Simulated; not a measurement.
# AgCd2Au, r2SCAN: a self-consistent calculation at fixed positions

Program: an electronic-structure code (development build), plane waves with its own PAW datasets. The cell is a crystal's, with a point defect. It was generated, and needn't be a real material.

## Input

Lengths are in Å, energies in eV and positions fractional. Keys for the starting density, mixing and convergence are left out.

```yaml
crystal:
  lattice:
    - [-0.041518, 3.305601, 3.395592]
    - [3.127011, -0.066725, 3.4208]
    - [3.068677, 3.272475, -0.008392]
  atoms:
    - { symbol: Ag, position: [0.02411, 0.965548, 0.986686] }
    - { symbol: Cd, position: [0.228638, 0.256845, 0.257524] }
    - { symbol: Au, position: [0.720174, 0.721729, 0.772092] }
    - { symbol: Cd, position: [0.510361, 0.465134, 0.498653] }
kpoints:
  mp_grid: { grid: [5, 5, 5], shift: [0.0, 0.0, 0.0] }
magnetization:
  spin_polarized: false
scf:
  occupations: { method: fermi_dirac }
  lower_state_search: "off"
hamiltonian:
  pseudopotentials: { kind: paw }
  xc: r2scan
basis:
  ecutwfc: 500
```

## Result

- Free energy: -37303.9776 eV per cell, -9325.9944 eV per atom (its zero depends on the PAW datasets)
- Energy extrapolated to zero smearing: -37303.9666 eV per cell
- Valence electrons: 78
- k-points at the start of the run: 63
- Spin: not polarised

Electrons near each atom are the smooth valence density's integral over a sphere (radii in Å: Ag 1.40, Cd 1.40, Au 1.40). The spheres may overlap, only waves up to 11 Å⁻¹ are summed, and the values aren't ionic charges.

| Atom | Electrons |
|---|---|
| Ag 1 | 18.19 |
| Cd 2 | 18.86 |
| Au 3 | 17.95 |
| Cd 4 | 18.90 |

Long-wave Fourier components of the smooth valence density, as the integral over the cell of the density times exp(-iG·r), in electrons:

| h k l | d, Å | Re | Im |
|---|---|---|---|
| 0 1 0 | 3.843 | -3.93 | -1.83 |
| 1 0 0 | 3.806 | -1.48 | -2.73 |
| 0 0 1 | 3.749 | 0.35 | -0.46 |
| 1 1 1 | 3.738 | 1.68 | 1.44 |
| 1 1 0 | 3.412 | 1.47 | -2.86 |
| 1 0 1 | 3.321 | 0.80 | -3.61 |
| 0 1 1 | 3.118 | -0.01 | 7.75 |
| 0 1 -1 | 2.392 | 41.1 | 6.62 |
| 2 1 1 | 2.368 | 40.5 | 6.66 |
| 1 -1 0 | 2.309 | 39.1 | -4.63 |
| 1 2 1 | 2.307 | 38.2 | 11.0 |
| 1 0 -1 | 2.296 | 39.2 | 1.63 |
| 1 1 2 | 2.239 | 38.5 | 4.70 |
| 1 2 0 | 2.049 | 2.79 | 2.17 |

This state isn't known to be the ground state.
